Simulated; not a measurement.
# NSbLi3, r2SCAN with spin-orbit coupling: a self-consistent calculation at fixed positions

Program: an electronic-structure code (development build), plane waves with its own PAW datasets. The cell is a known structure type with other elements put in, at an estimated volume. It was generated, and needn't be a real material.

## Input

Lengths are in Å, energies in eV and positions fractional. Keys for the starting density, mixing and convergence are left out.

```yaml
crystal:
  lattice:
    - [4.200407, 0.0, 0.0]
    - [0.0, 4.200407, 0.0]
    - [0.0, 0.0, 4.200407]
  atoms:
    - { symbol: "N", position: [0.0, 0.0, 0.0] }
    - { symbol: Sb, position: [0.5, 0.5, 0.5] }
    - { symbol: Li, position: [0.0, 0.5, 0.5] }
    - { symbol: Li, position: [0.5, 0.0, 0.5] }
    - { symbol: Li, position: [0.5, 0.5, 0.0] }
kpoints:
  mp_grid: { grid: [4, 4, 4], shift: [0.5, 0.5, 0.5] }
magnetization:
  noncollinear: true
  spin_orbit: true
scf:
  occupations: { method: fermi_dirac, width: 0.0523 }
hamiltonian:
  pseudopotentials: { kind: paw_fr }
  xc: r2scan
basis:
  ecutwfc: 500
```

## Result

- Free energy: -7480.4955 eV per cell, -1496.0991 eV per atom (its zero depends on the PAW datasets)
- Energy extrapolated to zero smearing: -7480.4945 eV per cell
- Valence electrons: 29
- k-points at the start of the run: 4
- Spin: spinor wavefunctions, with every site's spin moment under 0.01 μB

Electrons near each atom are the smooth valence density's integral over a sphere (radii in Å: N 1.02, Sb 1.40, Li 1.40). The spheres may overlap, only waves up to 11 Å⁻¹ are summed, and the values aren't ionic charges.

| Atom | Electrons |
|---|---|
| N 1 | 4.20 |
| Sb 2 | 13.75 |
| Li 3 | 3.64 |
| Li 4 | 3.64 |
| Li 5 | 3.64 |

Long-wave Fourier components of the smooth valence density, as its integral over the cell times exp(-iG·r), in electrons:

| h k l | d, Å | Re | Im |
|---|---|---|---|
| 0 0 1 | 4.200 | -9.35 | 0.00 |
| 0 1 0 | 4.200 | -9.35 | 0.00 |
| 1 0 0 | 4.200 | -9.35 | 0.00 |
| 0 1 1 | 2.970 | 10.3 | 0.00 |
| 0 1 -1 | 2.970 | 10.3 | 0.00 |
| 1 0 1 | 2.970 | 10.3 | 0.00 |
| 1 0 -1 | 2.970 | 10.3 | 0.00 |
| 1 1 0 | 2.970 | 10.3 | 0.00 |
| 1 -1 0 | 2.970 | 10.3 | 0.00 |
| 1 1 1 | 2.425 | 0.22 | 0.00 |
| 1 1 -1 | 2.425 | 0.22 | 0.00 |
| 1 -1 1 | 2.425 | 0.22 | 0.00 |
| 1 -1 -1 | 2.425 | 0.22 | 0.00 |
| 0 0 2 | 2.100 | 12.7 | 0.00 |

A later search on this cell and these settings reached a state 184 meV per atom lower, so the state above isn't the ground state.
